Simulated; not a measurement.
# Ba2Co2S4, r2SCAN: a self-consistent calculation at fixed positions

Program: an electronic-structure code (development build), plane waves with its own PAW datasets. The cell matches entry 2020225 of the Crystallography Open Database, at 0.993 times its volume per atom.

## Input

Lengths are in Å, energies in eV and positions fractional. Keys for the starting density, mixing and convergence are left out.

```yaml
crystal:
  lattice:
    - [4.55882944, 0.0, 0.0]
    - [0.0, 8.91515508, 0.0]
    - [-4.52427411, 0.0, 4.56233086]
  atoms:
    - { symbol: Ba, position: [0.0, 0.1976, 0.25] }
    - { symbol: Ba, position: [0.0, 0.8024, 0.75] }
    - { symbol: Co, position: [0.0, 0.5938, 0.25], spin: 3.0 }
    - { symbol: Co, position: [0.0, 0.4062, 0.75], spin: -3.0 }
    - { symbol: S, position: [0.0, 0.849, 0.25] }
    - { symbol: S, position: [0.0, 0.151, 0.75] }
    - { symbol: S, position: [0.5, 0.5, 0.25] }
    - { symbol: S, position: [0.5, 0.5, 0.75] }
kpoints:
  mp_grid: { grid: [6, 2, 4], shift: [0.5, 0.0, 0.5] }
magnetization:
  spin_polarized: true
scf:
  occupations: { method: fermi_dirac, width: 0.0722 }
hamiltonian:
  pseudopotentials: { kind: paw }
  xc: r2scan
basis:
  ecutwfc: 500
```

## Result

- Free energy: -25826.3984 eV per cell, -3228.2998 eV per atom (its zero depends on the PAW datasets)
- Energy extrapolated to zero smearing: -25826.3796 eV per cell
- Valence electrons: 78
- k-points at the start of the run: 24
- Spin: collinear
- Total spin moment of the cell: about 0.0 μB

Electrons near each atom are the smooth valence density's integral over a sphere (radii in Å: Ba 1.40, Co 1.39, S 1.32). The spheres may overlap, only waves up to 11 Å⁻¹ are summed, and the values aren't ionic charges. The spin moments are the program's own, from other spheres that don't overlap.

| Atom | Electrons | Spin moment, μB |
|---|---|---|
| Ba 1 | 7.34 | 0.01 |
| Ba 2 | 7.34 | -0.01 |
| Co 3 | 16.45 | 2.26 |
| Co 4 | 16.46 | -2.25 |
| S 5 | 5.40 | 0.06 |
| S 6 | 5.40 | -0.06 |
| S 7 | 5.47 | 0.00 |
| S 8 | 5.47 | 0.00 |

Long-wave Fourier components of the smooth valence density, as the integral over the cell of the density times exp(-iG·r), in electrons:

| h k l | d, Å | Re | Im |
|---|---|---|---|
| 0 1 0 | 8.915 | -26.0 | 0.00 |
| 0 2 0 | 4.458 | 7.59 | 0.00 |
| 0 1 1 | 4.061 | 12.3 | 0.00 |
| 0 1 -1 | 4.061 | -12.3 | 0.00 |
| 1 1 -1 | 4.059 | -12.3 | 0.00 |
| 1 -1 -1 | 4.059 | 12.3 | 0.00 |
| 1 0 0 | 3.237 | 33.7 | 0.00 |
| 1 0 -2 | 3.213 | -33.5 | 0.00 |
| 0 2 1 | 3.188 | -22.8 | 0.00 |
| 0 2 -1 | 3.188 | 22.8 | 0.00 |
| 1 2 -1 | 3.187 | 22.8 | 0.00 |
| 1 -2 -1 | 3.187 | -22.8 | 0.00 |
| 1 1 0 | 3.043 | -9.96 | -0.03 |
| 1 -1 0 | 3.043 | -9.96 | 0.03 |

This state isn't known to be the ground state.
